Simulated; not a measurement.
# Ba2NbO6Mn, PBEsol: a self-consistent calculation at fixed positions

Program: an electronic-structure code (development build), plane waves with its own PAW datasets. The cell is a known structure type with other elements put in, at an estimated volume. It was generated, and needn't be a real material.

## Input

Lengths are in Å, energies in eV and positions fractional. Keys for the starting density, mixing and convergence are left out.

```yaml
crystal:
  lattice:
    - [0.0, 4.100884, 4.100884]
    - [4.100884, 0.0, 4.100884]
    - [4.100884, 4.100884, 0.0]
  atoms:
    - { symbol: Ba, position: [0.25, 0.25, 0.25] }
    - { symbol: Ba, position: [0.75, 0.75, 0.75] }
    - { symbol: Nb, position: [0.0, 0.0, 0.0] }
    - { symbol: O, position: [0.7682, 0.2318, 0.2318] }
    - { symbol: O, position: [0.2318, 0.7682, 0.2318] }
    - { symbol: O, position: [0.2318, 0.7682, 0.7682] }
    - { symbol: O, position: [0.7682, 0.2318, 0.7682] }
    - { symbol: O, position: [0.2318, 0.2318, 0.7682] }
    - { symbol: O, position: [0.7682, 0.7682, 0.2318] }
    - { symbol: Mn, position: [0.5, 0.5, 0.5] }
kpoints:
  mp_grid: { grid: [4, 4, 4], shift: [0.0, 0.0, 0.0] }
magnetization:
  spin_polarized: false
scf:
  occupations: { method: fermi_dirac }
  lower_state_search: "off"
hamiltonian:
  pseudopotentials: { kind: paw }
  xc: pbesol
basis:
  ecutwfc: 420
```

## Result

- Free energy: -23463.0069 eV per cell, -2346.3007 eV per atom (its zero depends on the PAW datasets)
- Energy extrapolated to zero smearing: -23462.8684 eV per cell
- Valence electrons: 84
- k-points at the start of the run: 8
- Spin: not polarised

Electrons near each atom are the smooth valence density's integral over a sphere (radii in Å: Ba 1.40, Nb 1.40, O 0.95, Mn 1.40). The spheres may overlap, only waves up to 11 Å⁻¹ are summed, and the values aren't ionic charges.

| Atom | Electrons |
|---|---|
| Ba 1 | 7.38 |
| Ba 2 | 7.38 |
| Nb 3 | 12.92 |
| O 4 | 5.69 |
| O 5 | 5.69 |
| O 6 | 5.69 |
| O 7 | 5.69 |
| O 8 | 5.69 |
| O 9 | 5.69 |
| Mn 10 | 14.17 |

Long-wave Fourier components of the smooth valence density, as its integral over the cell times exp(-iG·r), in electrons:

| h k l | d, Å | Re | Im |
|---|---|---|---|
| 0 0 1 | 4.735 | 0.69 | 0.00 |
| 0 1 0 | 4.735 | 0.69 | 0.00 |
| 1 0 0 | 4.735 | 0.69 | 0.00 |
| 1 1 1 | 4.735 | 0.69 | 0.00 |
| 0 1 1 | 4.101 | 20.6 | 0.00 |
| 1 0 1 | 4.101 | 20.6 | 0.00 |
| 1 1 0 | 4.101 | 20.6 | 0.00 |
| 0 1 -1 | 2.900 | 14.5 | 0.00 |
| 1 0 -1 | 2.900 | 14.5 | 0.00 |
| 1 1 2 | 2.900 | 14.5 | 0.00 |
| 1 -1 0 | 2.900 | 14.5 | 0.00 |
| 1 2 1 | 2.900 | 14.5 | 0.00 |
| 2 1 1 | 2.900 | 14.5 | 0.00 |
| 0 1 2 | 2.473 | -4.60 | 0.00 |

This state isn't known to be the ground state.
